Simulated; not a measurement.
# Pt2O2S2La2, r2SCAN: a self-consistent calculation at fixed positions

Program: an electronic-structure code (development build), plane waves with its own PAW datasets. The cell is a known structure type with other elements put in, at an estimated volume, with no exact symmetry. It was generated, and needn't be a real material.

## Input

Lengths are in Å, energies in eV and positions fractional. Keys for the starting density, mixing and convergence are left out.

```yaml
crystal:
  lattice:
    - [3.91867661, -0.00039222, 0.0052463]
    - [-0.00039222, 3.97082066, -0.02595165]
    - [0.01170839, -0.05792001, 8.46485138]
  atoms:
    - { symbol: Pt, position: [0.748032, 0.245261, 0.501658] }
    - { symbol: Pt, position: [0.230333, 0.761237, 0.501146] }
    - { symbol: O, position: [0.754336, 0.244084, 0.003562] }
    - { symbol: O, position: [0.250122, 0.753548, 0.001613] }
    - { symbol: S, position: [0.249885, 0.2455, 0.692928] }
    - { symbol: S, position: [0.743466, 0.741648, 0.308068] }
    - { symbol: La, position: [0.257146, 0.251896, 0.130405] }
    - { symbol: La, position: [0.755314, 0.747327, 0.864776] }
kpoints:
  mp_grid: { grid: [5, 5, 2], shift: [0.5, 0.5, 0.0] }
magnetization:
  spin_polarized: false
scf:
  occupations: { method: cold, width: 0.299 }
  lower_state_search: "off"
hamiltonian:
  pseudopotentials: { kind: paw }
  xc: r2scan
basis:
  ecutwfc: 500
```

## Result

- Free energy: -40561.3923 eV per cell, -5070.1740 eV per atom (its zero depends on the PAW datasets)
- Energy extrapolated to zero smearing: -40561.3734 eV per cell
- Valence electrons: 82
- k-points at the start of the run: 26
- Spin: not polarised

Electrons near each atom are the smooth valence density's integral over a sphere (radii in Å: Pt 1.40, O 0.95, S 1.32, La 1.40). The spheres may overlap, only waves up to 11 Å⁻¹ are summed, and the values aren't ionic charges.

| Atom | Electrons |
|---|---|
| Pt 1 | 17.03 |
| Pt 2 | 17.03 |
| O 3 | 5.85 |
| O 4 | 5.85 |
| S 5 | 5.46 |
| S 6 | 5.43 |
| La 7 | 8.48 |
| La 8 | 8.41 |

Long-wave Fourier components of the smooth valence density, as its integral over the cell times exp(-iG·r), in electrons:

| h k l | d, Å | Re | Im |
|---|---|---|---|
| 0 0 1 | 8.464 | -13.0 | 0.30 |
| 0 0 2 | 4.232 | 31.0 | -0.85 |
| 0 1 0 | 3.971 | 1.39 | -0.04 |
| 1 0 0 | 3.919 | 1.40 | 0.09 |
| 0 1 -1 | 3.613 | 0.52 | -0.36 |
| 0 1 1 | 3.576 | -2.57 | 0.12 |
| 1 0 1 | 3.560 | -2.73 | 0.20 |
| 1 0 -1 | 3.552 | 0.20 | -0.69 |
| 0 1 -2 | 2.915 | 12.4 | -0.07 |
| 1 0 2 | 2.879 | -9.04 | 0.07 |
| 0 1 2 | 2.877 | -9.36 | -0.36 |
| 1 0 -2 | 2.872 | 11.7 | -0.32 |
| 0 0 3 | 2.821 | -13.5 | -0.19 |
| 1 -1 0 | 2.789 | -17.2 | -1.99 |

This state isn't known to be the ground state.
